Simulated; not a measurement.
# CsMn2S2, r2SCAN: a self-consistent calculation at fixed positions

Program: an electronic-structure code (development build), plane waves with its own PAW datasets. The cell is a known structure type with other elements put in, at an estimated volume. It was generated, and needn't be a real material.

## Input

Lengths are in Å, energies in eV and positions fractional. Keys for the starting density, mixing and convergence are left out.

```yaml
crystal:
  lattice:
    - [0.0, 3.98182278, 0.0]
    - [3.98182278, 0.0, 0.0]
    - [1.99091139, 1.99091139, -7.25186901]
  atoms:
    - { symbol: Cs, position: [0.0, 0.0, 0.0] }
    - { symbol: Mn, position: [0.75, 0.25, 0.5] }
    - { symbol: Mn, position: [0.25, 0.75, 0.5] }
    - { symbol: S, position: [0.37, 0.37, 0.26] }
    - { symbol: S, position: [0.63, 0.63, 0.74] }
kpoints:
  mp_grid: { grid: [5, 5, 3], shift: [0.5, 0.5, 0.5] }
magnetization:
  spin_polarized: false
scf:
  occupations: { method: fermi_dirac }
  lower_state_search: "off"
hamiltonian:
  pseudopotentials: { kind: paw }
  xc: r2scan
basis:
  ecutwfc: 500
```

## Result

- Free energy: -15304.5147 eV per cell, -3060.9029 eV per atom (its zero depends on the PAW datasets)
- Energy extrapolated to zero smearing: -15304.3760 eV per cell
- Valence electrons: 51
- k-points at the start of the run: 24
- Spin: not polarised

Electrons near each atom are the smooth valence density's integral over a sphere (radii in Å: Cs 1.40, Mn 1.40, S 1.32). The spheres may overlap, only waves up to 11 Å⁻¹ are summed, and the values aren't ionic charges.

| Atom | Electrons |
|---|---|
| Cs 1 | 6.72 |
| Mn 2 | 14.07 |
| Mn 3 | 14.07 |
| S 4 | 5.22 |
| S 5 | 5.22 |

Long-wave Fourier components of the smooth valence density, as its integral over the cell times exp(-iG·r), in electrons:

| h k l | d, Å | Re | Im |
|---|---|---|---|
| 0 0 1 | 7.252 | -21.3 | 0.00 |
| 0 1 0 | 3.840 | -0.55 | 0.00 |
| 0 1 1 | 3.840 | -0.55 | 0.00 |
| 1 0 0 | 3.840 | -0.55 | 0.00 |
| 1 0 1 | 3.840 | -0.55 | 0.00 |
| 0 0 2 | 3.626 | 20.2 | 0.00 |
| 0 1 2 | 3.074 | 7.25 | 0.00 |
| 0 1 -1 | 3.074 | 7.25 | 0.00 |
| 1 0 2 | 3.074 | 7.25 | 0.00 |
| 1 0 -1 | 3.074 | 7.25 | 0.00 |
| 1 1 1 | 2.816 | -12.6 | 0.00 |
| 1 -1 0 | 2.816 | -12.6 | 0.00 |
| 1 1 0 | 2.625 | 20.8 | 0.00 |
| 1 1 2 | 2.625 | 20.8 | 0.00 |

This state isn't known to be the ground state.
